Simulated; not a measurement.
# NaScSe2Ni2B2, r2SCAN: a self-consistent calculation at fixed positions

Program: an electronic-structure code (development build), plane waves with its own PAW datasets. The cell is a stack of two films. It was generated, and needn't be a real material.

## Input

Lengths are in Å, energies in eV and positions fractional. Keys for the starting density, mixing and convergence are left out.

```yaml
crystal:
  lattice:
    - [3.393016, -0.041859, -0.046445]
    - [1.010488, -3.82516, -0.009097]
    - [-0.137816, -0.011424, 10.270746]
  atoms:
    - { symbol: Na, position: [0.518035, 0.219306, 0.611352] }
    - { symbol: Sc, position: [0.191517, 0.838576, 0.263661] }
    - { symbol: Se, position: [0.884084, 0.527671, 0.407678] }
    - { symbol: Se, position: [0.526304, 0.159033, 0.099406] }
    - { symbol: Ni, position: [0.862187, 0.925501, 0.912758] }
    - { symbol: Ni, position: [0.443318, 0.439046, 0.847898] }
    - { symbol: B, position: [0.945416, 0.076392, 0.745942] }
    - { symbol: B, position: [0.400398, 0.861344, 0.781785] }
kpoints:
  mp_grid: { grid: [6, 5, 2], shift: [0.0, 0.0, 0.5] }
magnetization:
  spin_polarized: false
scf:
  occupations: { method: fermi_dirac }
  lower_state_search: "off"
hamiltonian:
  pseudopotentials: { kind: paw }
  xc: r2scan
basis:
  ecutwfc: 500
```

## Result

- Free energy: -26589.7618 eV per cell, -3323.7202 eV per atom (its zero depends on the PAW datasets)
- Energy extrapolated to zero smearing: -26589.7029 eV per cell
- Valence electrons: 94
- k-points at the start of the run: 30
- Spin: not polarised

Electrons near each atom are the smooth valence density's integral over a sphere (radii in Å: Na 1.40, Sc 1.40, Se 1.40, Ni 1.38, B 1.15). The spheres may overlap, only waves up to 11 Å⁻¹ are summed, and the values aren't ionic charges.

| Atom | Electrons |
|---|---|
| Na 1 | 8.70 |
| Sc 2 | 9.59 |
| Se 3 | 15.22 |
| Se 4 | 15.18 |
| Ni 5 | 18.10 |
| Ni 6 | 18.00 |
| B 7 | 3.12 |
| B 8 | 3.30 |

Long-wave Fourier components of the smooth valence density, as its integral over the cell times exp(-iG·r), in electrons:

| h k l | d, Å | Re | Im |
|---|---|---|---|
| 0 0 1 | 10.268 | 17.6 | 6.85 |
| 0 0 2 | 5.134 | 0.16 | 23.7 |
| 0 1 0 | 3.812 | 2.01 | -7.35 |
| 0 1 1 | 3.577 | 23.7 | -4.24 |
| 0 1 -1 | 3.571 | 11.2 | -0.61 |
| 0 0 3 | 3.423 | -12.0 | 4.93 |
| 1 0 0 | 3.269 | -11.0 | 9.59 |
| 1 0 -1 | 3.139 | -8.76 | 11.7 |
| 1 0 1 | 3.091 | -13.6 | -9.15 |
| 0 1 2 | 3.065 | -17.1 | -21.8 |
| 0 1 -2 | 3.057 | 21.4 | 12.9 |
| 1 1 0 | 2.893 | 6.51 | 30.0 |
| 1 1 -1 | 2.800 | 27.3 | 11.1 |
| 1 0 -2 | 2.792 | 11.9 | -3.88 |

This state isn't known to be the ground state.
